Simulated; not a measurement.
# B3NaBa3N6, PBE: a self-consistent calculation at fixed positions

Program: an electronic-structure code (development build), plane waves with its own PAW datasets. The cell is a crystal's, with a point defect. It was generated, and needn't be a real material.

## Input

Lengths are in Å, energies in eV and positions fractional. Keys for the starting density, mixing and convergence are left out.

```yaml
crystal:
  lattice:
    - [-4.078885, 3.977807, 4.059792]
    - [4.105361, -3.915999, 4.024461]
    - [4.028871, 3.865986, -3.997984]
  atoms:
    - { symbol: B, position: [0.000918, 0.499223, 0.50002] }
    - { symbol: B, position: [0.498156, 0.007378, 0.498184] }
    - { symbol: B, position: [0.502428, 0.506599, 0.999708] }
    - { symbol: Na, position: [0.000288, 0.998655, 0.001954] }
    - { symbol: Ba, position: [0.498553, 0.987361, 0.992559] }
    - { symbol: Ba, position: [0.996504, 0.998597, 0.499982] }
    - { symbol: Ba, position: [0.009839, 0.508865, 0.006473] }
    - { symbol: "N", position: [0.99357, 0.33058, 0.326214] }
    - { symbol: "N", position: [0.328768, 0.00208, 0.332417] }
    - { symbol: "N", position: [0.0034, 0.672058, 0.666871] }
    - { symbol: "N", position: [0.664091, 0.999715, 0.666832] }
    - { symbol: "N", position: [0.337632, 0.342447, 0.006589] }
    - { symbol: "N", position: [0.666949, 0.664227, 0.995439] }
kpoints:
  mp_grid: { grid: [3, 3, 3], shift: [0.0, 0.0, 0.5] }
magnetization:
  spin_polarized: true
scf:
  occupations: { method: methfessel_paxton, width: 0.2184 }
hamiltonian:
  pseudopotentials: { kind: paw }
  xc: pbe
total_charge: 1
basis:
  ecutwfc: 420
```

## Result

- Free energy: -22119.0717 eV per cell, -1701.4671 eV per atom (its zero depends on the PAW datasets)
- Energy extrapolated to zero smearing: -22119.0724 eV per cell
- Valence electrons: 77
- k-points at the start of the run: 14
- Spin: collinear
- Total spin moment of the cell: about 3.0 μB

Electrons near each atom are the smooth valence density's integral over a sphere (radii in Å: B 1.15, Na 1.40, Ba 1.40, N 1.02). The spheres may overlap, only waves up to 11 Å⁻¹ are summed, and the values aren't ionic charges. The spin moments are the program's own, from other spheres that don't overlap.

| Atom | Electrons | Spin moment, μB |
|---|---|---|
| B 1 | 4.18 | -0.02 |
| B 2 | 4.54 | -0.02 |
| B 3 | 4.38 | -0.02 |
| Na 4 | 8.24 | 0.00 |
| Ba 5 | 7.33 | 0.02 |
| Ba 6 | 7.33 | 0.02 |
| Ba 7 | 7.33 | 0.02 |
| N 8 | 4.90 | 0.22 |
| N 9 | 4.99 | 0.20 |
| N 10 | 4.90 | 0.23 |
| N 11 | 4.91 | 0.25 |
| N 12 | 4.88 | 0.26 |
| N 13 | 4.96 | 0.21 |

Long-wave Fourier components of the smooth valence density, as its integral over the cell times exp(-iG·r), in electrons:

| h k l | d, Å | Re | Im |
|---|---|---|---|
| 0 1 0 | 5.753 | 12.6 | 1.15 |
| 1 0 -1 | 5.714 | -1.02 | 0.39 |
| 1 -1 0 | 5.681 | -1.05 | 0.33 |
| 1 0 0 | 5.673 | 12.6 | -0.31 |
| 0 0 1 | 5.610 | 12.8 | -0.26 |
| 0 1 -1 | 5.585 | -0.96 | 0.52 |
| 1 -1 -1 | 4.067 | 9.42 | 0.84 |
| 1 1 -1 | 4.042 | 9.68 | 0.03 |
| 1 -1 1 | 3.921 | 9.53 | 0.49 |
| 2 -1 -1 | 3.312 | -9.42 | -0.78 |
| 1 -2 0 | 3.309 | -2.19 | 0.07 |
| 1 1 0 | 3.304 | -9.12 | 0.28 |
| 2 0 -1 | 3.304 | -2.11 | -0.72 |
| 0 1 1 | 3.298 | -10.7 | 1.03 |

This state isn't known to be the ground state.
